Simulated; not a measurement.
# Br2Mg, r2SCAN0: a self-consistent calculation at fixed positions

Program: an electronic-structure code (development build), plane waves with its own PAW datasets. The cell is a known structure type with other elements put in, at an estimated volume. It was generated, and needn't be a real material.

## Input

Lengths are in Å, energies in eV and positions fractional. Keys for the starting density, mixing and convergence are left out.

```yaml
crystal:
  lattice:
    - [1.878227, 3.253183, 0.0]
    - [-1.878227, 3.253183, 0.0]
    - [0.0, -2.168785, 6.126657]
  atoms:
    - { symbol: Br, position: [0.273, 0.273, 0.819] }
    - { symbol: Br, position: [0.727, 0.727, 0.181] }
    - { symbol: Mg, position: [0.0, 0.0, 0.0] }
kpoints:
  mp_grid: { grid: [4, 4, 2], shift: [0, 0, 0] }
magnetization:
  spin_polarized: false
scf:
  occupations: { method: methfessel_paxton, width: 0.0451 }
hamiltonian:
  pseudopotentials: { kind: paw }
  xc: r2scan0
basis:
  ecutwfc: 500
```

## Result

The hybrid ran on the mesh above. Its free energy and density were then corrected to a 6×6×3 mesh, by adding the change that an r2SCAN run showed between the two meshes.

- Free energy: -7514.6587 eV per cell, -2504.8862 eV per atom (its zero depends on the PAW datasets)
- Valence electrons: 24
- k-points at the start of the run: 14
- Spin: not polarised

Electrons near each atom are the smooth valence density's integral over a sphere (radii in Å: Br 1.40, Mg 1.40). The spheres may overlap, only waves up to 11 Å⁻¹ are summed, and the values aren't ionic charges.

| Atom | Electrons |
|---|---|
| Br 1 | 6.36 |
| Br 2 | 6.36 |
| Mg 3 | 9.53 |

Long-wave Fourier components of the smooth valence density, as the integral over the cell of the density times exp(-iG·r), in electrons:

| h k l | d, Å | Re | Im |
|---|---|---|---|
| 0 0 1 | 6.127 | 13.6 | 0.00 |
| 0 1 0 | 3.203 | 6.32 | 0.00 |
| 1 1 -1 | 3.203 | 6.32 | 0.00 |
| 1 0 0 | 3.203 | 6.32 | 0.00 |
| 0 1 -1 | 3.067 | 1.30 | 0.00 |
| 1 0 -1 | 3.067 | 1.30 | 0.00 |
| 1 1 0 | 3.067 | 1.30 | 0.00 |
| 0 0 2 | 3.063 | 3.41 | 0.00 |
| 0 1 1 | 2.655 | 10.5 | 0.00 |
| 1 0 1 | 2.655 | 10.5 | 0.00 |
| 1 1 -2 | 2.655 | 10.5 | 0.00 |
| 0 1 -2 | 2.436 | 4.00 | 0.00 |
| 1 0 -2 | 2.436 | 4.00 | 0.00 |
| 1 1 1 | 2.436 | 4.00 | 0.00 |

This state isn't known to be the ground state.
